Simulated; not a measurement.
# Cs2Au2Br6, PBE: a self-consistent calculation at fixed positions

Program: an electronic-structure code (development build), plane waves with its own PAW datasets. The cell is a known structure type with other elements put in, then strained and with its atoms displaced. It was generated, and needn't be a real material.

## Input

Lengths are in Å, energies in eV and positions fractional. Keys for the starting density, mixing and convergence are left out.

```yaml
crystal:
  lattice:
    - [0.079296, 5.413817, 5.599921]
    - [5.579121, -0.021604, 5.700821]
    - [5.504762, 5.440358, 0.052755]
  atoms:
    - { symbol: Cs, position: [0.225061, 0.270732, 0.258747] }
    - { symbol: Cs, position: [0.759724, 0.758008, 0.735247] }
    - { symbol: Au, position: [0.492226, 0.518699, 0.48945] }
    - { symbol: Au, position: [0.012072, 0.996165, 0.98753] }
    - { symbol: Br, position: [0.761208, 0.234552, 0.247677] }
    - { symbol: Br, position: [0.264452, 0.764481, 0.239698] }
    - { symbol: Br, position: [0.235993, 0.754019, 0.772091] }
    - { symbol: Br, position: [0.75761, 0.247002, 0.745238] }
    - { symbol: Br, position: [0.249003, 0.230428, 0.766494] }
    - { symbol: Br, position: [0.770299, 0.756749, 0.24283] }
kpoints:
  mp_grid: { grid: [3, 3, 3], shift: [0.5, 0.0, 0.5] }
magnetization:
  spin_polarized: false
scf:
  occupations: { method: fermi_dirac }
  lower_state_search: "off"
hamiltonian:
  pseudopotentials: { kind: paw }
  xc: pbe
basis:
  ecutwfc: 420
```

## Result

- Free energy: -54347.6179 eV per cell, -5434.7618 eV per atom (its zero depends on the PAW datasets)
- Energy extrapolated to zero smearing: -54347.5760 eV per cell
- Valence electrons: 98
- k-points at the start of the run: 14
- Spin: not polarised

Electrons near each atom are the smooth valence density's integral over a sphere (radii in Å: Cs 1.40, Au 1.40, Br 1.40). The spheres may overlap, only waves up to 11 Å⁻¹ are summed, and the values aren't ionic charges.

| Atom | Electrons |
|---|---|
| Cs 1 | 6.68 |
| Cs 2 | 6.68 |
| Au 3 | 17.59 |
| Au 4 | 17.72 |
| Br 5 | 6.01 |
| Br 6 | 6.06 |
| Br 7 | 6.08 |
| Br 8 | 6.03 |
| Br 9 | 6.03 |
| Br 10 | 6.02 |

Long-wave Fourier components of the smooth valence density, as its integral over the cell times exp(-iG·r), in electrons:

| h k l | d, Å | Re | Im |
|---|---|---|---|
| 0 1 0 | 6.448 | 1.85 | 2.43 |
| 1 1 1 | 6.414 | 0.89 | 0.46 |
| 0 0 1 | 6.336 | 0.90 | 0.10 |
| 1 0 0 | 6.295 | 2.83 | -2.00 |
| 1 1 0 | 5.622 | 30.9 | -1.86 |
| 0 1 1 | 5.501 | 30.8 | 2.23 |
| 1 0 1 | 5.438 | 30.5 | -0.23 |
| 1 2 1 | 3.987 | 28.8 | -2.91 |
| 0 1 -1 | 3.926 | 28.5 | -3.41 |
| 2 1 1 | 3.892 | 28.7 | 2.08 |
| 1 0 -1 | 3.879 | 28.3 | -3.41 |
| 1 1 2 | 3.869 | 28.4 | 2.42 |
| 1 -1 0 | 3.865 | 28.1 | 1.83 |
| 1 2 0 | 3.407 | -0.48 | 1.93 |

This state isn't known to be the ground state.
